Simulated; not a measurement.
# SiCaO4Li2, PBE: a self-consistent calculation at fixed positions

Program: an electronic-structure code (development build), plane waves with its own PAW datasets. The cell is strained, with displaced atoms. It was generated, and needn't be a real material.

## Input

Lengths are in Å, energies in eV and positions fractional. Keys for the starting density, mixing and convergence are left out.

```yaml
crystal:
  lattice:
    - [-2.48253, 2.476633, 3.165032]
    - [2.471586, -2.496946, 3.172322]
    - [2.482435, 2.49685, -3.180837]
  atoms:
    - { symbol: Si, position: [0.993096, 0.997055, 0.99432] }
    - { symbol: Ca, position: [0.491649, 0.503194, 0.998702] }
    - { symbol: O, position: [0.333033, 0.328887, 0.37766] }
    - { symbol: O, position: [0.663412, 0.033091, 0.996867] }
    - { symbol: O, position: [0.955573, 0.958741, 0.625423] }
    - { symbol: O, position: [0.047675, 0.663745, 0.001038] }
    - { symbol: Li, position: [0.75287, 0.256544, 0.495718] }
    - { symbol: Li, position: [0.252038, 0.758404, 0.503987] }
kpoints:
  mp_grid: { grid: [5, 5, 5], shift: [0.0, 0.5, 0.5] }
magnetization:
  spin_polarized: false
scf:
  occupations: { method: fermi_dirac }
  lower_state_search: "off"
hamiltonian:
  pseudopotentials: { kind: paw }
  xc: pbe
basis:
  ecutwfc: 420
```

## Result

- Free energy: -5143.0628 eV per cell, -642.8829 eV per atom (its zero depends on the PAW datasets)
- Energy extrapolated to zero smearing: -5143.0628 eV per cell
- Valence electrons: 44
- k-points at the start of the run: 63
- Spin: not polarised

Electrons near each atom are the smooth valence density's integral over a sphere (radii in Å: Si 1.40, Ca 1.40, O 0.95, Li 1.40). The spheres may overlap, only waves up to 11 Å⁻¹ are summed, and the values aren't ionic charges.

| Atom | Electrons |
|---|---|
| Si 1 | 7.72 |
| Ca 2 | 8.58 |
| O 3 | 5.87 |
| O 4 | 5.90 |
| O 5 | 5.89 |
| O 6 | 5.87 |
| Li 7 | 4.02 |
| Li 8 | 3.99 |

Long-wave Fourier components of the smooth valence density, as the integral over the cell of the density times exp(-iG·r), in electrons:

| h k l | d, Å | Re | Im |
|---|---|---|---|
| 0 1 -1 | 3.925 | -0.32 | 0.50 |
| 1 0 -1 | 3.909 | -0.36 | -0.40 |
| 1 0 0 | 3.900 | -0.42 | -0.45 |
| 0 1 0 | 3.897 | -0.14 | 0.31 |
| 1 -1 0 | 3.510 | 6.50 | 0.66 |
| 0 0 1 | 3.510 | 6.54 | 0.23 |
| 1 1 -1 | 3.169 | -1.76 | 0.28 |
| 1 -1 1 | 2.487 | -2.88 | 0.82 |
| 1 -1 -1 | 2.477 | -2.47 | 0.66 |
| 1 1 -2 | 2.360 | 7.34 | 12.5 |
| 0 2 -1 | 2.354 | 8.19 | -12.8 |
| 2 0 -1 | 2.350 | 7.72 | -12.4 |
| 1 1 0 | 2.344 | 7.27 | 12.3 |
| 0 1 -2 | 2.102 | -6.21 | 6.79 |

This state isn't known to be the ground state.
